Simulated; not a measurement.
# BiCsF6, r2SCAN: a self-consistent calculation at fixed positions

Program: an electronic-structure code (development build), plane waves with its own PAW datasets. The cell is a known structure type with other elements put in, at an estimated volume. It was generated, and needn't be a real material.

## Input

Lengths are in Å, energies in eV and positions fractional. Keys for the starting density, mixing and convergence are left out.

```yaml
crystal:
  lattice:
    - [3.883773, 2.242295, 2.64861]
    - [-3.883773, 2.242295, 2.64861]
    - [0.0, -4.4846, 2.64861]
  atoms:
    - { symbol: Bi, position: [0.0, 0.0, 0.0] }
    - { symbol: Cs, position: [0.5, 0.5, 0.5] }
    - { symbol: F, position: [0.716, 0.789, 0.103] }
    - { symbol: F, position: [0.103, 0.716, 0.789] }
    - { symbol: F, position: [0.789, 0.103, 0.716] }
    - { symbol: F, position: [0.284, 0.211, 0.897] }
    - { symbol: F, position: [0.897, 0.284, 0.211] }
    - { symbol: F, position: [0.211, 0.897, 0.284] }
kpoints:
  mp_grid: { grid: [4, 4, 4], shift: [0.5, 0.5, 0.5] }
magnetization:
  spin_polarized: false
scf:
  occupations: { method: fermi_dirac }
  lower_state_search: "off"
hamiltonian:
  pseudopotentials: { kind: paw }
  xc: r2scan
basis:
  ecutwfc: 500
```

## Result

- Free energy: -22956.4210 eV per cell, -2869.5526 eV per atom (its zero depends on the PAW datasets)
- Energy extrapolated to zero smearing: -22956.4210 eV per cell
- Valence electrons: 66
- k-points at the start of the run: 12
- Spin: not polarised

Electrons near each atom are the smooth valence density's integral over a sphere (radii in Å: Bi 1.40, Cs 1.40, F 0.96). The spheres may overlap, only waves up to 11 Å⁻¹ are summed, and the values aren't ionic charges.

| Atom | Electrons |
|---|---|
| Bi 1 | 14.06 |
| Cs 2 | 6.69 |
| F 3 | 6.79 |
| F 4 | 6.79 |
| F 5 | 6.79 |
| F 6 | 6.79 |
| F 7 | 6.79 |
| F 8 | 6.79 |

Long-wave Fourier components of the smooth valence density, as its integral over the cell times exp(-iG·r), in electrons:

| h k l | d, Å | Re | Im |
|---|---|---|---|
| 0 0 1 | 5.134 | 16.1 | 0.00 |
| 0 1 0 | 5.134 | 16.1 | 0.00 |
| 1 0 0 | 5.134 | 16.1 | 0.00 |
| 0 1 -1 | 3.884 | 10.9 | 0.00 |
| 1 0 -1 | 3.884 | 10.9 | 0.00 |
| 1 -1 0 | 3.884 | 10.9 | 0.00 |
| 0 1 1 | 3.421 | 14.8 | 0.00 |
| 1 0 1 | 3.421 | 14.8 | 0.00 |
| 1 1 0 | 3.421 | 14.8 | 0.00 |
| 1 1 -1 | 3.097 | 11.6 | 0.00 |
| 1 -1 1 | 3.097 | 11.6 | 0.00 |
| 1 -1 -1 | 3.097 | 11.6 | 0.00 |
| 1 1 1 | 2.649 | -19.2 | 0.00 |
| 0 0 2 | 2.567 | -6.60 | 0.00 |

This state isn't known to be the ground state.
